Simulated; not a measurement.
# Ca2Bi4, HSE06: a self-consistent calculation at fixed positions

Program: an electronic-structure code (development build), plane waves with its own PAW datasets. The cell matches entry 7226121 of the Crystallography Open Database, at 0.997 times its volume per atom.

## Input

Lengths are in Å, energies in eV and positions fractional. Keys for the starting density, mixing and convergence are left out.

```yaml
crystal:
  lattice:
    - [4.692755, 0.0, 0.0]
    - [2.346377, -8.526786, 0.0]
    - [0.0, 0.0, -4.608531]
  atoms:
    - { symbol: Ca, position: [0.0974, 0.8052, 0.75] }
    - { symbol: Ca, position: [0.9026, 0.1948, 0.25] }
    - { symbol: Bi, position: [0.4342, 0.1316, 0.75] }
    - { symbol: Bi, position: [0.5658, 0.8684, 0.25] }
    - { symbol: Bi, position: [0.7449, 0.5102, 0.75] }
    - { symbol: Bi, position: [0.2551, 0.4898, 0.25] }
kpoints:
  mp_grid: { grid: [3, 1, 3], shift: [0, 0, 0] }
magnetization:
  spin_polarized: false
scf:
  occupations: { method: methfessel_paxton, width: 0.2049 }
hamiltonian:
  pseudopotentials: { kind: paw }
  xc: hse06
basis:
  ecutwfc: 420
```

## Result

The hybrid ran on the mesh above. Its free energy and density were then corrected to a 4×2×4 mesh, by adding the change that a PBE run showed between the two meshes.

- Free energy: -53239.9677 eV per cell, -8873.3280 eV per atom (its zero depends on the PAW datasets)
- Valence electrons: 80
- k-points at the start of the run: 4
- Spin: not polarised

Electrons near each atom are the smooth valence density's integral over a sphere (radii in Å: Ca 1.40, Bi 1.40). The spheres may overlap, only waves up to 11 Å⁻¹ are summed, and the values aren't ionic charges.

| Atom | Electrons |
|---|---|
| Ca 1 | 8.37 |
| Ca 2 | 8.37 |
| Bi 3 | 12.86 |
| Bi 4 | 12.86 |
| Bi 5 | 12.82 |
| Bi 6 | 12.82 |

Long-wave Fourier components of the smooth valence density, as the integral over the cell of the density times exp(-iG·r), in electrons:

| h k l | d, Å | Re | Im |
|---|---|---|---|
| 0 1 0 | 8.527 | -2.66 | 0.00 |
| 1 0 0 | 4.525 | -8.95 | 0.00 |
| 1 1 0 | 4.525 | -8.95 | 0.00 |
| 0 2 0 | 4.263 | 8.37 | 0.00 |
| 0 1 1 | 4.054 | 0.96 | 0.00 |
| 0 1 -1 | 4.054 | -0.96 | 0.00 |
| 1 2 0 | 3.619 | -7.66 | 0.00 |
| 1 -1 0 | 3.619 | -7.66 | 0.00 |
| 1 0 1 | 3.229 | -3.52 | 0.00 |
| 1 0 -1 | 3.229 | 3.52 | 0.00 |
| 1 1 1 | 3.229 | 3.52 | 0.00 |
| 1 1 -1 | 3.229 | -3.52 | 0.00 |
| 0 2 1 | 3.130 | 11.3 | 0.00 |
| 0 2 -1 | 3.130 | -11.3 | 0.00 |

This state isn't known to be the ground state.
